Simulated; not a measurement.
# CsBr, HSE06: a self-consistent calculation at fixed positions

Program: an electronic-structure code (development build), plane waves with its own PAW datasets. The cell is a known structure type with other elements put in, at an estimated volume. It was generated, and needn't be a real material.

## Input

Lengths are in Å, energies in eV and positions fractional. Keys for the starting density, mixing and convergence are left out.

```yaml
crystal:
  lattice:
    - [0.0, 3.540795, 3.540795]
    - [3.540795, 0.0, 3.540795]
    - [3.540795, 3.540795, 0.0]
  atoms:
    - { symbol: Cs, position: [0.0, 0.0, 0.0] }
    - { symbol: Br, position: [0.5, 0.5, 0.5] }
kpoints:
  mp_grid: { grid: [3, 3, 3], shift: [0, 0, 0] }
magnetization:
  spin_polarized: false
scf:
  occupations: { method: fermi_dirac }
hamiltonian:
  pseudopotentials: { kind: paw }
  xc: hse06
basis:
  ecutwfc: 420
```

## Result

The hybrid ran on the mesh above. Its free energy and density were then corrected to a 5×5×5 mesh, by adding the change that a PBE run showed between the two meshes.

- Free energy: -8464.4813 eV per cell, -4232.2407 eV per atom (its zero depends on the PAW datasets)
- Valence electrons: 16
- k-points at the start of the run: 4
- Spin: not polarised

Electrons near each atom are the smooth valence density's integral over a sphere (radii in Å: Cs 1.40, Br 1.40). The spheres may overlap, only waves up to 11 Å⁻¹ are summed, and the values aren't ionic charges.

| Atom | Electrons |
|---|---|
| Cs 1 | 6.70 |
| Br 2 | 6.13 |

Long-wave Fourier components of the smooth valence density, as its integral over the cell times exp(-iG·r), in electrons:

| h k l | d, Å | Re | Im |
|---|---|---|---|
| 0 1 0 | 4.089 | 0.30 | 0.00 |
| 1 0 0 | 4.089 | 0.30 | 0.00 |
| 0 0 1 | 4.089 | 0.30 | 0.00 |
| 1 1 1 | 4.089 | 0.30 | 0.00 |
| 1 1 0 | 3.541 | 7.84 | 0.00 |
| 0 1 1 | 3.541 | 7.84 | 0.00 |
| 1 0 1 | 3.541 | 7.84 | 0.00 |
| 1 -1 0 | 2.504 | 3.72 | 0.00 |
| 0 1 -1 | 2.504 | 3.72 | 0.00 |
| 1 0 -1 | 2.504 | 3.72 | 0.00 |
| 1 2 1 | 2.504 | 3.72 | 0.00 |
| 2 1 1 | 2.504 | 3.72 | 0.00 |
| 1 1 2 | 2.504 | 3.72 | 0.00 |
| 1 2 0 | 2.135 | -0.05 | 0.00 |

This state isn't known to be the ground state.
